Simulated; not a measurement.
# H2Al2Zr2, a composed functional: a self-consistent calculation at fixed positions

Program: an electronic-structure code (development build), plane waves with its own PAW datasets. The cell is a known structure type with other elements put in, at an estimated volume. It was generated, and needn't be a real material.

## Input

Lengths are in Å, energies in eV and positions fractional. Keys for the starting density, mixing and convergence are left out.

```yaml
crystal:
  lattice:
    - [3.507773, 0.0, 0.0]
    - [1.753887, -5.372091, 0.0]
    - [0.0, 0.0, -4.232873]
  atoms:
    - { symbol: H, position: [0.2152, 0.5696, 0.75] }
    - { symbol: H, position: [0.7848, 0.4304, 0.25] }
    - { symbol: Al, position: [0.571, 0.858, 0.75] }
    - { symbol: Al, position: [0.429, 0.142, 0.25] }
    - { symbol: Zr, position: [0.86, 0.28, 0.75] }
    - { symbol: Zr, position: [0.14, 0.72, 0.25] }
kpoints:
  mp_grid: { grid: [4, 2, 3], shift: [0, 0, 0] }
magnetization:
  spin_polarized: false
scf:
  occupations: { method: fermi_dirac }
hamiltonian:
  pseudopotentials: { kind: paw }
  xc:
    exchange: pbe
    correlation: pbe
    exx: { coeff: 0.401, omega: 0.156 }
basis:
  ecutwfc: 420
```

## Result

The hybrid ran on the mesh above. Its free energy and density were then corrected to a 5×4×4 mesh, by adding the change that a PBE run showed between the two meshes.

- Free energy: -9485.6456 eV per cell, -1580.9409 eV per atom (its zero depends on the PAW datasets)
- Valence electrons: 32
- k-points at the start of the run: 12
- Spin: not polarised

Electrons near each atom are the smooth valence density's integral over a sphere (radii in Å: H 0.66, Al 1.40, Zr 1.40). The spheres may overlap, only waves up to 11 Å⁻¹ are summed, and the values aren't ionic charges.

| Atom | Electrons |
|---|---|
| H 1 | 0.61 |
| H 2 | 0.61 |
| Al 3 | 2.41 |
| Al 4 | 2.41 |
| Zr 5 | 10.01 |
| Zr 6 | 10.01 |

Long-wave Fourier components of the smooth valence density, as its integral over the cell times exp(-iG·r), in electrons:

| h k l | d, Å | Re | Im |
|---|---|---|---|
| 0 1 0 | 5.372 | -2.66 | 0.00 |
| 1 0 0 | 3.335 | 7.24 | 0.00 |
| 1 1 0 | 3.335 | 7.24 | 0.00 |
| 0 1 1 | 3.325 | 11.2 | 0.00 |
| 0 1 -1 | 3.325 | -11.2 | 0.00 |
| 0 2 0 | 2.686 | -8.74 | 0.00 |
| 1 0 1 | 2.619 | -6.55 | 0.00 |
| 1 0 -1 | 2.619 | 6.55 | 0.00 |
| 1 1 1 | 2.619 | 6.56 | 0.00 |
| 1 1 -1 | 2.619 | -6.56 | 0.00 |
| 1 2 0 | 2.506 | -8.67 | 0.00 |
| 1 -1 0 | 2.506 | -8.64 | 0.00 |
| 0 2 1 | 2.268 | -2.15 | 0.00 |
| 0 2 -1 | 2.268 | 2.15 | 0.00 |

This state isn't known to be the ground state.
